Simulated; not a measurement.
# S2Ge2Mo2, r2SCAN: a self-consistent calculation at fixed positions

Program: an electronic-structure code (development build), plane waves with its own PAW datasets. The cell is a known structure type with other elements put in, at an estimated volume. It was generated, and needn't be a real material.

## Input

Lengths are in Å, energies in eV and positions fractional. Keys for the starting density, mixing and convergence are left out.

```yaml
crystal:
  lattice:
    - [3.48968, 0.0, 0.0]
    - [0.0, 3.48968, 0.0]
    - [0.0, 0.0, 7.754845]
  atoms:
    - { symbol: S, position: [0.0, 0.5, 0.618] }
    - { symbol: S, position: [0.5, 0.0, 0.382] }
    - { symbol: Ge, position: [0.0, 0.0, 0.0] }
    - { symbol: Ge, position: [0.5, 0.5, 0.0] }
    - { symbol: Mo, position: [0.0, 0.5, 0.267] }
    - { symbol: Mo, position: [0.5, 0.0, 0.733] }
kpoints:
  mp_grid: { grid: [5, 5, 3], shift: [0.5, 0.5, 0.0] }
magnetization:
  spin_polarized: false
scf:
  occupations: { method: fermi_dirac, width: 0.128 }
  lower_state_search: "off"
hamiltonian:
  pseudopotentials: { kind: paw }
  xc: r2scan
basis:
  ecutwfc: 500
```

## Result

- Free energy: -20352.6486 eV per cell, -3392.1081 eV per atom (its zero depends on the PAW datasets)
- Energy extrapolated to zero smearing: -20352.5051 eV per cell
- Valence electrons: 68
- k-points at the start of the run: 12
- Spin: not polarised

Electrons near each atom are the smooth valence density's integral over a sphere (radii in Å: S 1.32, Ge 1.40, Mo 1.40). The spheres may overlap, only waves up to 11 Å⁻¹ are summed, and the values aren't ionic charges.

| Atom | Electrons |
|---|---|
| S 1 | 5.42 |
| S 2 | 5.42 |
| Ge 3 | 13.49 |
| Ge 4 | 13.49 |
| Mo 5 | 12.55 |
| Mo 6 | 12.55 |

Long-wave Fourier components of the smooth valence density, as its integral over the cell times exp(-iG·r), in electrons:

| h k l | d, Å | Re | Im |
|---|---|---|---|
| 0 0 1 | 7.755 | 15.6 | 0.00 |
| 0 0 2 | 3.877 | 3.82 | 0.00 |
| 0 1 1 | 3.182 | 0.00 | 12.4 |
| 0 1 -1 | 3.182 | 0.00 | -12.4 |
| 1 0 1 | 3.182 | 0.00 | -12.4 |
| 1 0 -1 | 3.182 | 0.00 | 12.4 |
| 0 1 2 | 2.594 | 0.00 | 1.28 |
| 0 1 -2 | 2.594 | 0.00 | -1.28 |
| 1 0 2 | 2.594 | 0.00 | -1.28 |
| 1 0 -2 | 2.594 | 0.00 | 1.28 |
| 0 0 3 | 2.585 | 23.8 | 0.00 |
| 1 1 0 | 2.468 | 1.56 | 0.00 |
| 1 -1 0 | 2.468 | 1.56 | 0.00 |
| 1 1 1 | 2.351 | 19.9 | 0.00 |

This state isn't known to be the ground state.
